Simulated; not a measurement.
# Ni2Ga, PBE: a self-consistent calculation at fixed positions

Program: an electronic-structure code (development build), plane waves with its own PAW datasets. The cell is a crystal's, with a point defect. It was generated, and needn't be a real material.

## Input

Lengths are in Å, energies in eV and positions fractional. Keys for the starting density, mixing and convergence are left out.

```yaml
crystal:
  lattice:
    - [-0.014399, 3.000674, 3.077389]
    - [2.930001, 0.022769, 3.040221]
    - [2.941852, 2.975357, 0.010918]
  atoms:
    - { symbol: Ni, position: [0.238304, 0.243458, 0.239683] }
    - { symbol: Ni, position: [0.769929, 0.771411, 0.734662] }
    - { symbol: Ga, position: [0.003756, 0.019861, 0.004749] }
kpoints:
  mp_grid: { grid: [5, 5, 5], shift: [0.5, 0.5, 0.0] }
magnetization:
  spin_polarized: false
scf:
  occupations: { method: fermi_dirac }
  lower_state_search: "off"
hamiltonian:
  pseudopotentials: { kind: paw }
  xc: pbe
basis:
  ecutwfc: 420
```

## Result

- Free energy: -15461.6947 eV per cell, -5153.8982 eV per atom (its zero depends on the PAW datasets)
- Energy extrapolated to zero smearing: -15461.6627 eV per cell
- Valence electrons: 49
- k-points at the start of the run: 63
- Spin: not polarised

Electrons near each atom are the smooth valence density's integral over a sphere (radii in Å: Ni 1.38, Ga 1.40). The spheres may overlap, only waves up to 11 Å⁻¹ are summed, and the values aren't ionic charges.

| Atom | Electrons |
|---|---|
| Ni 1 | 17.32 |
| Ni 2 | 17.34 |
| Ga 3 | 12.17 |

Long-wave Fourier components of the smooth valence density, as its integral over the cell times exp(-iG·r), in electrons:

| h k l | d, Å | Re | Im |
|---|---|---|---|
| 1 0 0 | 3.482 | 12.6 | -0.30 |
| 1 1 1 | 3.459 | 4.56 | -1.77 |
| 0 0 1 | 3.443 | 9.20 | -0.33 |
| 0 1 0 | 3.425 | 12.1 | -1.32 |
| 1 1 0 | 3.053 | -17.8 | 0.58 |
| 1 0 1 | 2.976 | -17.9 | -1.97 |
| 0 1 1 | 2.943 | -17.9 | -2.32 |
| 2 1 1 | 2.148 | 28.5 | -1.84 |
| 1 0 -1 | 2.128 | 29.1 | -2.28 |
| 0 1 -1 | 2.114 | 28.9 | -3.46 |
| 1 2 1 | 2.110 | 28.0 | -2.96 |
| 1 -1 0 | 2.094 | 28.9 | 1.18 |
| 1 1 2 | 2.092 | 28.4 | 0.43 |
| 2 1 0 | 1.843 | 0.82 | -0.57 |

This state isn't known to be the ground state.
